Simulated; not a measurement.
# CH2Br, r2SCAN: a self-consistent calculation at fixed positions

Program: an electronic-structure code (development build), plane waves with its own PAW datasets. The system is an isolated atom, molecule or cluster in a periodic box.

## Input

Lengths are in Å, energies in eV and positions fractional. Keys for the starting density, mixing and convergence are left out.

```yaml
crystal:
  lattice:
    - [11.051741, 0.0, 0.0]
    - [0.0, 11.58027, 0.0]
    - [0.0, 0.0, 10.733574]
  atoms:
    - { symbol: C, position: [0.481056187, 0.568172046, 0.533658507], spin: 1.0 }
    - { symbol: H, position: [0.574008892, 0.574826542, 0.563530369] }
    - { symbol: Br, position: [0.425991108, 0.412370142, 0.562096342] }
    - { symbol: H, position: [0.477098927, 0.587629858, 0.436469631] }
kpoints:
  mp_grid: { grid: [1, 1, 1], shift: [0.0, 0.0, 0.0] }
magnetization:
  spin_polarized: true
scf:
  occupations: { method: fermi_dirac }
hamiltonian:
  pseudopotentials: { kind: paw }
  xc: r2scan
basis:
  ecutwfc: 500
```

## Result

- Free energy: -3074.7434 eV per cell, -768.6858 eV per atom (its zero depends on the PAW datasets)
- Energy extrapolated to zero smearing: -3074.7434 eV per cell
- Valence electrons: 13
- k-points at the start of the run: 1
- Spin: collinear
- Total spin moment of the cell: about 1.0 μB

Electrons near each atom are the smooth valence density's integral over a sphere (radii in Å: C 1.06, H 0.66, Br 1.40). The spheres may overlap, only waves up to 11 Å⁻¹ are summed, and the values aren't ionic charges. The spin moments are the program's own, from other spheres that don't overlap.

| Atom | Electrons | Spin moment, μB |
|---|---|---|
| C 1 | 4.04 | 0.17 |
| H 2 | 0.89 | 0.00 |
| Br 3 | 6.17 | 0.05 |
| H 4 | 0.90 | 0.00 |

Long-wave Fourier components of the smooth valence density, as its integral over the cell times exp(-iG·r), in electrons:

| h k l | d, Å | Re | Im |
|---|---|---|---|
| 0 1 0 | 11.580 | -10.8 | -0.98 |
| 1 0 0 | 11.052 | -11.5 | -3.17 |
| 0 0 1 | 10.734 | -11.5 | 3.33 |
| 1 1 0 | 7.995 | 8.19 | 3.13 |
| 1 -1 0 | 7.995 | 10.9 | 2.01 |
| 0 1 1 | 7.872 | 10.5 | -2.06 |
| 0 1 -1 | 7.872 | 8.69 | 3.44 |
| 1 0 1 | 7.700 | 11.1 | -0.10 |
| 1 0 -1 | 7.700 | 9.24 | 5.59 |
| 1 1 1 | 6.412 | -8.84 | -0.75 |
| 1 1 -1 | 6.412 | -5.85 | -4.37 |
| 1 -1 1 | 6.412 | -9.68 | 1.00 |
| 1 -1 -1 | 6.412 | -9.62 | -4.79 |
| 0 2 0 | 5.790 | 5.64 | 0.97 |

This state isn't known to be the ground state.
